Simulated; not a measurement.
# Mn3Rh3As3, a composed functional: a self-consistent calculation at fixed positions

Program: an electronic-structure code (development build), plane waves with its own PAW datasets. The cell matches entry 1008986 of the Crystallography Open Database, at 1.001 times its volume per atom.

## Input

Lengths are in Å, energies in eV and positions fractional. Keys for the starting density, mixing and convergence are left out.

```yaml
crystal:
  lattice:
    - [6.483337, 0.0, 0.0]
    - [-3.241669, 5.614738, 0.0]
    - [0.0, 0.0, 3.714766]
  atoms:
    - { symbol: Mn, position: [0.58, 0.0, 0.5] }
    - { symbol: Mn, position: [0.42, 0.42, 0.5] }
    - { symbol: Mn, position: [0.0, 0.58, 0.5] }
    - { symbol: Rh, position: [0.255, 0.0, 0.0] }
    - { symbol: Rh, position: [0.745, 0.745, 0.0] }
    - { symbol: Rh, position: [0.0, 0.255, 0.0] }
    - { symbol: As, position: [0.0, 0.0, 0.5] }
    - { symbol: As, position: [0.3333, 0.6667, 0.0] }
    - { symbol: As, position: [0.6667, 0.3333, 0.0] }
kpoints:
  mp_grid: { grid: [3, 3, 5], shift: [0.0, 0.0, 0.5] }
magnetization:
  spin_polarized: false
scf:
  occupations: { method: fermi_dirac, width: 0.0139 }
  lower_state_search: "off"
hamiltonian:
  pseudopotentials: { kind: paw }
  xc: { exchange: r2scan, correlation: pbesol }
basis:
  ecutwfc: 500
```

## Result

- Free energy: -45601.0620 eV per cell, -5066.7847 eV per atom (its zero depends on the PAW datasets)
- Energy extrapolated to zero smearing: -45601.0590 eV per cell
- Valence electrons: 141
- k-points at the start of the run: 12
- Spin: not polarised

Electrons near each atom are the smooth valence density's integral over a sphere (radii in Å: Mn 1.40, Rh 1.40, As 1.40). The spheres may overlap, only waves up to 11 Å⁻¹ are summed, and the values aren't ionic charges.

| Atom | Electrons |
|---|---|
| Mn 1 | 14.26 |
| Mn 2 | 14.26 |
| Mn 3 | 14.26 |
| Rh 4 | 16.50 |
| Rh 5 | 16.50 |
| Rh 6 | 16.50 |
| As 7 | 14.58 |
| As 8 | 14.47 |
| As 9 | 14.47 |

Long-wave Fourier components of the smooth valence density, as its integral over the cell times exp(-iG·r), in electrons:

| h k l | d, Å | Re | Im |
|---|---|---|---|
| 0 1 0 | 5.615 | 3.79 | 0.00 |
| 1 0 0 | 5.615 | 3.79 | 0.00 |
| 1 -1 0 | 5.615 | 3.78 | 0.00 |
| 0 0 1 | 3.715 | 13.8 | 0.00 |
| 1 1 0 | 3.242 | 6.19 | -3.90 |
| 1 -2 0 | 3.242 | 6.19 | -3.90 |
| 2 -1 0 | 3.242 | 6.19 | 3.90 |
| 0 1 1 | 3.098 | -2.21 | 0.00 |
| 0 1 -1 | 3.098 | -2.21 | 0.00 |
| 1 0 1 | 3.098 | -2.21 | 0.00 |
| 1 0 -1 | 3.098 | -2.21 | 0.00 |
| 1 -1 1 | 3.098 | -2.22 | 0.00 |
| 1 -1 -1 | 3.098 | -2.22 | 0.00 |
| 0 2 0 | 2.807 | 10.5 | 0.00 |

This state isn't known to be the ground state.
